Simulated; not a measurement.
# Tl6Y2, PBE: a self-consistent calculation at fixed positions

Program: an electronic-structure code (development build), plane waves with its own PAW datasets. The cell is a slab in vacuum. It was generated, and needn't be a real material.

## Input

Lengths are in Å, energies in eV and positions fractional. Keys for the starting density, mixing and convergence are left out.

```yaml
crystal:
  lattice:
    - [4.642342, 0.0, 0.0]
    - [-0.120863, 4.682774, 0.0]
    - [0.0, 0.0, 17.052955]
  atoms:
    - { symbol: Tl, position: [0.502065, 0.004664, 0.066526] }
    - { symbol: Tl, position: [0.524961, 0.01745, 0.342381] }
    - { symbol: Tl, position: [0.524516, 0.503377, 0.204102] }
    - { symbol: Tl, position: [0.532638, 0.531189, 0.47614] }
    - { symbol: Tl, position: [0.015858, 0.514574, 0.065753] }
    - { symbol: Tl, position: [0.02325, 0.512249, 0.342661] }
    - { symbol: "Y", position: [0.025621, 0.018344, 0.205328] }
    - { symbol: "Y", position: [0.031069, 0.020517, 0.476346] }
kpoints:
  mp_grid: { grid: [4, 4, 1], shift: [0.0, 0.0, 0.0] }
magnetization:
  spin_polarized: false
scf:
  occupations: { method: fermi_dirac }
  lower_state_search: "off"
hamiltonian:
  pseudopotentials: { kind: paw }
  xc: pbe
basis:
  ecutwfc: 420
```

## Result

- Free energy: -76362.3395 eV per cell, -9545.2924 eV per atom (its zero depends on the PAW datasets)
- Energy extrapolated to zero smearing: -76362.2398 eV per cell
- Valence electrons: 100
- k-points at the start of the run: 10
- Spin: not polarised

Electrons near each atom are the smooth valence density's integral over a sphere (radii in Å: Tl 1.40, Y 1.40). The spheres may overlap, only waves up to 11 Å⁻¹ are summed, and the values aren't ionic charges.

| Atom | Electrons |
|---|---|
| Tl 1 | 11.27 |
| Tl 2 | 11.38 |
| Tl 3 | 11.37 |
| Tl 4 | 11.34 |
| Tl 5 | 11.27 |
| Tl 6 | 11.37 |
| Y 7 | 8.84 |
| Y 8 | 8.78 |

Long-wave Fourier components of the smooth valence density, as its integral over the cell times exp(-iG·r), in electrons:

| h k l | d, Å | Re | Im |
|---|---|---|---|
| 0 0 1 | 17.053 | -7.23 | -57.4 |
| 0 0 2 | 8.527 | 9.02 | -0.95 |
| 0 0 3 | 5.684 | -4.01 | -19.7 |
| 0 1 0 | 4.683 | -4.29 | 0.56 |
| 1 0 0 | 4.641 | -4.32 | 0.07 |
| 0 1 1 | 4.516 | 0.95 | 1.82 |
| 0 1 -1 | 4.516 | 2.03 | -2.60 |
| 1 0 1 | 4.478 | 1.55 | 1.02 |
| 1 0 -1 | 4.478 | 1.42 | -3.50 |
| 0 0 4 | 4.263 | 6.21 | -7.54 |
| 0 1 2 | 4.104 | -0.18 | 2.56 |
| 0 1 -2 | 4.104 | -0.42 | 1.18 |
| 1 0 2 | 4.076 | -0.90 | 0.58 |
| 1 0 -2 | 4.076 | 0.32 | -1.17 |

This state isn't known to be the ground state.
